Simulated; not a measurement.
# S4CdAl2, r2SCAN: a self-consistent calculation at fixed positions

Program: an electronic-structure code (development build), plane waves with its own PAW datasets. The cell is strained, with displaced atoms. It was generated, and needn't be a real material.

## Input

Lengths are in Å, energies in eV and positions fractional. Keys for the starting density, mixing and convergence are left out.

```yaml
crystal:
  lattice:
    - [-0.001912, 5.460463, 0.00217]
    - [5.464735, -0.001912, -0.003108]
    - [2.734294, 2.727263, -5.061385]
  atoms:
    - { symbol: S, position: [0.371461, 0.351206, 0.797809] }
    - { symbol: S, position: [0.656429, 0.099432, 0.255184] }
    - { symbol: S, position: [0.896218, 0.885346, 0.720234] }
    - { symbol: S, position: [0.109754, 0.617418, 0.26012] }
    - { symbol: Cd, position: [0.472107, 0.52892, 0.022709] }
    - { symbol: Al, position: [0.763781, 0.221304, 0.509669] }
    - { symbol: Al, position: [0.014715, 0.026334, 0.962594] }
kpoints:
  mp_grid: { grid: [4, 4, 4], shift: [0.0, 0.0, 0.5] }
magnetization:
  spin_polarized: false
scf:
  occupations: { method: gaussian, width: 0.0169 }
  lower_state_search: "off"
hamiltonian:
  pseudopotentials: { kind: paw }
  xc: r2scan
basis:
  ecutwfc: 500
```

## Result

- Free energy: -12978.3531 eV per cell, -1854.0504 eV per atom (its zero depends on the PAW datasets)
- Energy extrapolated to zero smearing: -12978.3531 eV per cell
- Valence electrons: 50
- k-points at the start of the run: 32
- Spin: not polarised

Electrons near each atom are the smooth valence density's integral over a sphere (radii in Å: S 1.32, Cd 1.40, Al 1.40). The spheres may overlap, only waves up to 11 Å⁻¹ are summed, and the values aren't ionic charges.

| Atom | Electrons |
|---|---|
| S 1 | 5.57 |
| S 2 | 5.48 |
| S 3 | 5.58 |
| S 4 | 5.67 |
| Cd 5 | 19.22 |
| Al 6 | 2.48 |
| Al 7 | 2.40 |

Long-wave Fourier components of the smooth valence density, as its integral over the cell times exp(-iG·r), in electrons:

| h k l | d, Å | Re | Im |
|---|---|---|---|
| 0 0 1 | 5.061 | 16.8 | -2.35 |
| 0 1 1 | 4.811 | -15.0 | 5.46 |
| 1 0 0 | 4.807 | -13.5 | -1.34 |
| 0 1 0 | 4.806 | -13.8 | 1.14 |
| 1 0 1 | 4.804 | -15.9 | -3.57 |
| 1 -1 0 | 3.864 | 14.5 | 6.22 |
| 1 1 1 | 3.861 | 15.1 | -1.81 |
| 1 -1 -1 | 3.073 | 12.2 | -4.63 |
| 1 1 2 | 3.070 | 13.1 | -14.8 |
| 1 1 0 | 3.070 | 14.3 | 10.9 |
| 1 -1 1 | 3.069 | 16.1 | 13.5 |
| 0 1 2 | 2.872 | -10.4 | 4.09 |
| 1 0 -1 | 2.871 | -13.7 | -4.98 |
| 0 1 -1 | 2.869 | -14.0 | -0.66 |

This state isn't known to be the ground state.
